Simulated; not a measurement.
# Ca2Mo2O8, r2SCAN: a self-consistent calculation at fixed positions

Program: an electronic-structure code (development build), plane waves with its own PAW datasets. The cell is a slab in vacuum. It was generated, and needn't be a real material.

## Input

Lengths are in Å, energies in eV and positions fractional. Keys for the starting density, mixing and convergence are left out.

```yaml
crystal:
  lattice:
    - [4.856748, 0.0, 0.0]
    - [2.444478, 6.322364, 0.0]
    - [0.0, 0.0, 21.07187352]
  atoms:
    - { symbol: Ca, position: [0.572891, 0.874469, 0.46391515] }
    - { symbol: Ca, position: [0.29216, 0.479625, 0.516177] }
    - { symbol: Mo, position: [0.016984, 0.050993, 0.58113997] }
    - { symbol: Mo, position: [0.841985, 0.281118, 0.40491312] }
    - { symbol: O, position: [0.261703, 0.834144, 0.53830842] }
    - { symbol: O, position: [0.132045, 0.253377, 0.46969369] }
    - { symbol: O, position: [0.021686, 0.646453, 0.42548172] }
    - { symbol: O, position: [0.698748, 0.093341, 0.40338131] }
    - { symbol: O, position: [0.57208, 0.547773, 0.44491868] }
    - { symbol: O, position: [0.729467, 0.179946, 0.51708218] }
    - { symbol: O, position: [0.758626, 0.763707, 0.54484573] }
    - { symbol: O, position: [0.148942, 0.249271, 0.59661869] }
kpoints:
  mp_grid: { grid: [4, 3, 1], shift: [0.5, 0.0, 0.0] }
magnetization:
  spin_polarized: false
scf:
  occupations: { method: fermi_dirac }
  lower_state_search: "off"
hamiltonian:
  pseudopotentials: { kind: paw }
  xc: r2scan
efield:
  axis: 3
  dipole_correction: true
  amplitude: 0.244
basis:
  ecutwfc: 500
```

## Result

- Free energy: -18122.0503 eV per cell, -1510.1709 eV per atom (its zero depends on the PAW datasets)
- Energy extrapolated to zero smearing: -18121.9025 eV per cell
- Valence electrons: 96
- k-points at the start of the run: 6
- Spin: not polarised

Electrons near each atom are the smooth valence density's integral over a sphere (radii in Å: Ca 1.40, Mo 1.40, O 0.95). The spheres may overlap, only waves up to 11 Å⁻¹ are summed, and the values aren't ionic charges.

| Atom | Electrons |
|---|---|
| Ca 1 | 8.99 |
| Ca 2 | 8.63 |
| Mo 3 | 13.59 |
| Mo 4 | 13.38 |
| O 5 | 5.73 |
| O 6 | 5.64 |
| O 7 | 5.41 |
| O 8 | 5.86 |
| O 9 | 5.60 |
| O 10 | 5.64 |
| O 11 | 5.51 |
| O 12 | 5.74 |

Long-wave Fourier components of the smooth valence density, as its integral over the cell times exp(-iG·r), in electrons:

| h k l | d, Å | Re | Im |
|---|---|---|---|
| 0 0 1 | 21.072 | -86.9 | -4.45 |
| 0 0 2 | 10.536 | 63.0 | 6.91 |
| 0 0 3 | 7.024 | -32.6 | -6.44 |
| 0 1 0 | 6.322 | 7.75 | -12.9 |
| 0 1 1 | 6.056 | -8.63 | 16.0 |
| 0 1 -1 | 6.056 | -4.06 | 3.49 |
| 0 1 2 | 5.421 | 6.29 | -12.8 |
| 0 1 -2 | 5.421 | -0.92 | 8.89 |
| 0 0 4 | 5.268 | 4.96 | 3.50 |
| 0 1 3 | 4.699 | -1.77 | 6.00 |
| 0 1 -3 | 4.699 | 5.38 | -19.4 |
| 1 1 0 | 4.538 | 8.03 | -6.21 |
| 1 0 0 | 4.530 | 12.1 | 7.56 |
| 1 1 1 | 4.436 | -4.36 | 4.32 |

This state isn't known to be the ground state.
